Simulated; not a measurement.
# Cu4S2, PBE +U: a self-consistent calculation at fixed positions

Program: an electronic-structure code (development build), plane waves with its own PAW datasets. The cell is a known structure type with other elements put in, at an estimated volume. It was generated, and needn't be a real material.

## Input

Lengths are in Å, energies in eV and positions fractional. Keys for the starting density, mixing and convergence are left out.

```yaml
crystal:
  lattice:
    - [2.82680754, 2.82680754, 5.65361508]
    - [5.65361508, 2.82680754, 2.82680754]
    - [2.82680754, 5.65361508, 2.82680754]
  atoms:
    - { symbol: Cu, position: [0.125, 0.125, 0.125] }
    - { symbol: Cu, position: [0.625, 0.625, 0.625] }
    - { symbol: Cu, position: [0.25, 0.25, 0.25] }
    - { symbol: Cu, position: [0.75, 0.75, 0.75] }
    - { symbol: S, position: [0.0, 0.0, 0.0] }
    - { symbol: S, position: [0.5, 0.5, 0.5] }
kpoints:
  mp_grid: { grid: [5, 5, 5], shift: [0.0, 0.0, 0.0] }
magnetization:
  spin_polarized: true
  magnetic_field: 16.29
scf:
  occupations: { method: fermi_dirac }
hamiltonian:
  pseudopotentials: { kind: paw }
  xc: pbe
  hubbard:
    projectors: all-electron-ortho-atomic
    sites: [{ species: Cu, l: d, u_eff: 5.88 }]
basis:
  ecutwfc: 420
```

## Result

- Free energy: -28302.6906 eV per cell, -4717.1151 eV per atom (its zero depends on the PAW datasets)
- Energy extrapolated to zero smearing: -28302.6859 eV per cell
- Valence electrons: 88
- k-points at the start of the run: 19
- Spin: collinear, with every site's spin moment under 0.01 μB

Electrons near each atom are the smooth valence density's integral over a sphere (radii in Å: Cu 1.40, S 1.32). The spheres may overlap, only waves up to 11 Å⁻¹ are summed, and the values aren't ionic charges.

| Atom | Electrons |
|---|---|
| Cu 1 | 18.70 |
| Cu 2 | 18.70 |
| Cu 3 | 18.34 |
| Cu 4 | 18.34 |
| S 5 | 5.30 |
| S 6 | 5.30 |

Long-wave Fourier components of the smooth valence density, as its integral over the cell times exp(-iG·r), in electrons:

| h k l | d, Å | Re | Im |
|---|---|---|---|
| 1 0 1 | 3.264 | -24.3 | -30.2 |
| 1 1 0 | 3.264 | -24.3 | -30.2 |
| 2 2 2 | 3.264 | -24.3 | 30.2 |
| 0 1 1 | 3.264 | -24.3 | -30.2 |
| 1 1 2 | 2.827 | 4.64 | 0.00 |
| 1 2 1 | 2.827 | 4.64 | 0.00 |
| 2 1 1 | 2.827 | 4.64 | 0.00 |
| 0 1 -1 | 1.999 | 47.4 | 0.00 |
| 3 2 3 | 1.999 | 47.4 | 0.00 |
| 3 3 2 | 1.999 | 47.4 | 0.00 |
| 1 0 -1 | 1.999 | 47.4 | 0.00 |
| 1 -1 0 | 1.999 | 47.4 | 0.00 |
| 2 3 3 | 1.999 | 47.4 | 0.00 |
| 0 0 2 | 1.705 | -19.5 | -19.8 |

This state isn't known to be the ground state.
